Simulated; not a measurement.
# Be2Te2, PBEsol: a self-consistent calculation at fixed positions

Program: an electronic-structure code (development build), plane waves with its own PAW datasets. The cell is strained, with displaced atoms. It was generated, and needn't be a real material.

## Input

Lengths are in Å, energies in eV and positions fractional. Keys for the starting density, mixing and convergence are left out.

```yaml
crystal:
  lattice:
    - [-2.821184, -0.036812, 2.768374]
    - [2.704181, -0.027193, 2.651372]
    - [0.00962, 5.788377, -0.064005]
  atoms:
    - { symbol: Be, position: [0.939363, 0.971786, 0.022483] }
    - { symbol: Be, position: [0.450832, 0.508478, 0.492752] }
    - { symbol: Te, position: [0.942028, 0.535953, 0.219865] }
    - { symbol: Te, position: [0.525753, 0.998864, 0.737813] }
kpoints:
  mp_grid: { grid: [5, 5, 3], shift: [0.5, 0.5, 0.0] }
magnetization:
  spin_polarized: false
scf:
  occupations: { method: gaussian, width: 0.2401 }
  lower_state_search: "off"
hamiltonian:
  pseudopotentials: { kind: paw }
  xc: pbesol
basis:
  ecutwfc: 420
```

## Result

- Free energy: -13983.9897 eV per cell, -3495.9974 eV per atom (its zero depends on the PAW datasets)
- Energy extrapolated to zero smearing: -13983.9897 eV per cell
- Valence electrons: 36
- k-points at the start of the run: 38
- Spin: not polarised

Electrons near each atom are the smooth valence density's integral over a sphere (radii in Å: Be 1.31, Te 1.40). The spheres may overlap, only waves up to 11 Å⁻¹ are summed, and the values aren't ionic charges.

| Atom | Electrons |
|---|---|
| Be 1 | 2.35 |
| Be 2 | 1.87 |
| Te 3 | 14.41 |
| Te 4 | 14.30 |

Long-wave Fourier components of the smooth valence density, as its integral over the cell times exp(-iG·r), in electrons:

| h k l | d, Å | Re | Im |
|---|---|---|---|
| 0 0 1 | 5.787 | 1.51 | -0.01 |
| 1 0 0 | 3.951 | -0.60 | 6.03 |
| 0 1 0 | 3.786 | 0.31 | 2.82 |
| 1 0 -1 | 3.292 | 1.89 | 20.4 |
| 1 0 1 | 3.236 | 5.71 | -18.2 |
| 0 1 -1 | 3.189 | -3.44 | -18.8 |
| 0 1 1 | 3.148 | 0.79 | 19.6 |
| 0 0 2 | 2.894 | -16.6 | -4.91 |
| 1 -1 0 | 2.761 | -15.0 | -3.15 |
| 1 1 0 | 2.708 | -16.2 | 0.47 |
| 1 -1 -1 | 2.494 | 5.02 | 0.40 |
| 1 -1 1 | 2.489 | -6.20 | -2.30 |
| 1 1 -1 | 2.474 | 1.29 | 0.01 |
| 1 1 1 | 2.431 | -3.06 | -0.24 |

This state isn't known to be the ground state.
